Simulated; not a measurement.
# O6H6Gd2, r2SCAN +U: a self-consistent calculation at fixed positions

Program: an electronic-structure code (development build), plane waves with its own PAW datasets. The cell matches entry 4031383 of the Crystallography Open Database, at 0.995 times its volume per atom.

## Input

Lengths are in Å, energies in eV and positions fractional. Keys for the starting density, mixing and convergence are left out.

```yaml
crystal:
  lattice:
    - [6.31870779, 0.0, 0.0]
    - [-3.1593539, 5.47215669, 0.0]
    - [0.0, 0.0, 3.62509527]
  atoms:
    - { symbol: O, position: [0.3935, 0.3107, 0.25] }
    - { symbol: O, position: [0.0828, 0.3935, 0.75] }
    - { symbol: O, position: [0.6893, 0.0828, 0.25] }
    - { symbol: O, position: [0.6065, 0.6893, 0.75] }
    - { symbol: O, position: [0.9172, 0.6065, 0.25] }
    - { symbol: O, position: [0.3107, 0.9172, 0.75] }
    - { symbol: H, position: [0.26, 0.13, 0.25] }
    - { symbol: H, position: [0.13, 0.26, 0.75] }
    - { symbol: H, position: [0.87, 0.13, 0.25] }
    - { symbol: H, position: [0.74, 0.87, 0.75] }
    - { symbol: H, position: [0.87, 0.74, 0.25] }
    - { symbol: H, position: [0.13, 0.87, 0.75] }
    - { symbol: Gd, position: [0.33333, 0.66667, 0.25] }
    - { symbol: Gd, position: [0.66666, 0.33333, 0.75] }
kpoints:
  mp_grid: { grid: [4, 4, 5], shift: [0.0, 0.0, 0.0] }
magnetization:
  spin_polarized: false
scf:
  occupations: { method: tetrahedron }
hamiltonian:
  pseudopotentials: { kind: paw }
  xc: r2scan
  hubbard:
    projectors: all-electron-ortho-atomic
    sites: [{ species: Gd, l: f, u: 7.07, j: 0.65 }]
basis:
  ecutwfc: 500
```

## Result

- Free energy: -22192.4287 eV per cell, -1585.1735 eV per atom (its zero depends on the PAW datasets)
- Valence electrons: 78
- k-points at the start of the run: 42 (the crystal's symmetry wasn't imposed)
- Spin: not polarised

Electrons near each atom are the smooth valence density's integral over a sphere (radii in Å: O 0.95, H 0.66, Gd 1.40). The spheres may overlap, only waves up to 11 Å⁻¹ are summed, and the values aren't ionic charges.

| Atom | Electrons |
|---|---|
| O 1 | 5.83 |
| O 2 | 5.83 |
| O 3 | 5.82 |
| O 4 | 5.83 |
| O 5 | 5.83 |
| O 6 | 5.82 |
| H 7 | 0.92 |
| H 8 | 0.92 |
| H 9 | 0.92 |
| H 10 | 0.92 |
| H 11 | 0.92 |
| H 12 | 0.92 |
| Gd 13 | 15.66 |
| Gd 14 | 15.66 |

Eigenvalues of the Hubbard occupation matrices (for one spin):

- Gd 13 4f: 0.00 0.01 0.01 0.56 1.00 1.00 1.00
- Gd 14 4f: 0.00 0.01 0.01 0.56 1.00 1.00 1.00

Long-wave Fourier components of the smooth valence density, as its integral over the cell times exp(-iG·r), in electrons:

| h k l | d, Å | Re | Im |
|---|---|---|---|
| 1 -1 0 | 5.472 | -16.0 | 0.00 |
| 1 0 0 | 5.472 | -16.0 | 0.00 |
| 0 1 0 | 5.472 | -16.0 | 0.00 |
| 2 -1 0 | 3.159 | 10.4 | 0.00 |
| 1 -2 0 | 3.159 | 10.4 | 0.00 |
| 1 1 0 | 3.159 | 10.4 | 0.00 |
| 1 -1 1 | 3.022 | 10.3 | 0.00 |
| 1 -1 -1 | 3.022 | -10.3 | 0.00 |
| 1 0 1 | 3.022 | -10.3 | 0.01 |
| 1 0 -1 | 3.022 | 10.3 | 0.01 |
| 0 1 1 | 3.022 | 10.4 | 0.00 |
| 0 1 -1 | 3.022 | -10.4 | 0.00 |
| 2 -2 0 | 2.736 | -10.8 | 0.00 |
| 2 0 0 | 2.736 | -10.8 | 0.00 |

A later search on this cell and these settings reached a state 1.3 meV per atom lower, so the state above isn't the ground state.
